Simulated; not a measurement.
# PAg3Ba6, a composed functional: a self-consistent calculation at fixed positions

Program: an electronic-structure code (development build), plane waves with its own PAW datasets. The system is an isolated atom, molecule or cluster in a periodic box.

## Input

Lengths are in Å, energies in eV and positions fractional. Keys for the starting density, mixing and convergence are left out.

```yaml
crystal:
  lattice:
    - [14.481072, 0.0, 0.0]
    - [0.0, 14.481072, 0.0]
    - [0.0, 0.0, 14.481072]
  atoms:
    - { symbol: P, position: [0.5, 0.5, 0.5] }
    - { symbol: Ag, position: [0.5, 0.319389755, 0.5] }
    - { symbol: Ba, position: [0.343586931, 0.409694877, 0.346424303] }
    - { symbol: Ag, position: [0.343571288, 0.590332217, 0.5] }
    - { symbol: Ba, position: [0.343586931, 0.409694877, 0.653575697] }
    - { symbol: Ba, position: [0.656444355, 0.409694877, 0.346424303] }
    - { symbol: Ag, position: [0.656428712, 0.590332217, 0.5] }
    - { symbol: Ba, position: [0.656444355, 0.409694877, 0.653575697] }
    - { symbol: Ba, position: [0.500015643, 0.680637339, 0.346424303] }
    - { symbol: Ba, position: [0.500015643, 0.680637339, 0.653575697] }
kpoints:
  mp_grid: { grid: [1, 1, 1], shift: [0, 0, 0] }
magnetization:
  spin_polarized: false
scf:
  occupations: { method: fermi_dirac }
hamiltonian:
  pseudopotentials: { kind: paw }
  xc:
    exchange: hjs_pbesol
    correlation: pbesol
    exx: { coeff: 0.309, omega: 0.194 }
basis:
  ecutwfc: 420
```

## Result

- Free energy: -58771.6226 eV per cell, -5877.1623 eV per atom (its zero depends on the PAW datasets)
- Valence electrons: 122
- k-points at the start of the run: 1
- Spin: not polarised

Electrons near each atom are the smooth valence density's integral over a sphere (radii in Å: P 1.39, Ag 1.40, Ba 1.40). The spheres may overlap, only waves up to 11 Å⁻¹ are summed, and the values aren't ionic charges.

| Atom | Electrons |
|---|---|
| P 1 | 4.39 |
| Ag 2 | 18.04 |
| Ba 3 | 7.29 |
| Ag 4 | 18.04 |
| Ba 5 | 7.29 |
| Ba 6 | 7.29 |
| Ag 7 | 18.04 |
| Ba 8 | 7.29 |
| Ba 9 | 7.29 |
| Ba 10 | 7.29 |

Long-wave Fourier components of the smooth valence density, as its integral over the cell times exp(-iG·r), in electrons:

| h k l | d, Å | Re | Im |
|---|---|---|---|
| 0 0 1 | 14.481 | -93.5 | 0.00 |
| 0 1 0 | 14.481 | -84.0 | 0.23 |
| 1 0 0 | 14.481 | -84.0 | 0.00 |
| 0 1 1 | 10.240 | 64.6 | -1.50 |
| 0 1 -1 | 10.240 | 64.6 | -1.50 |
| 1 0 1 | 10.240 | 64.6 | 0.00 |
| 1 0 -1 | 10.240 | 64.6 | 0.00 |
| 1 1 0 | 10.240 | 53.9 | 0.71 |
| 1 -1 0 | 10.240 | 53.9 | -0.72 |
| 1 1 1 | 8.361 | -41.8 | -2.83 |
| 1 1 -1 | 8.361 | -41.8 | -2.83 |
| 1 -1 1 | 8.361 | -41.8 | 2.83 |
| 1 -1 -1 | 8.361 | -41.8 | 2.83 |
| 0 0 2 | 7.240 | 42.3 | 0.00 |

This state isn't known to be the ground state.
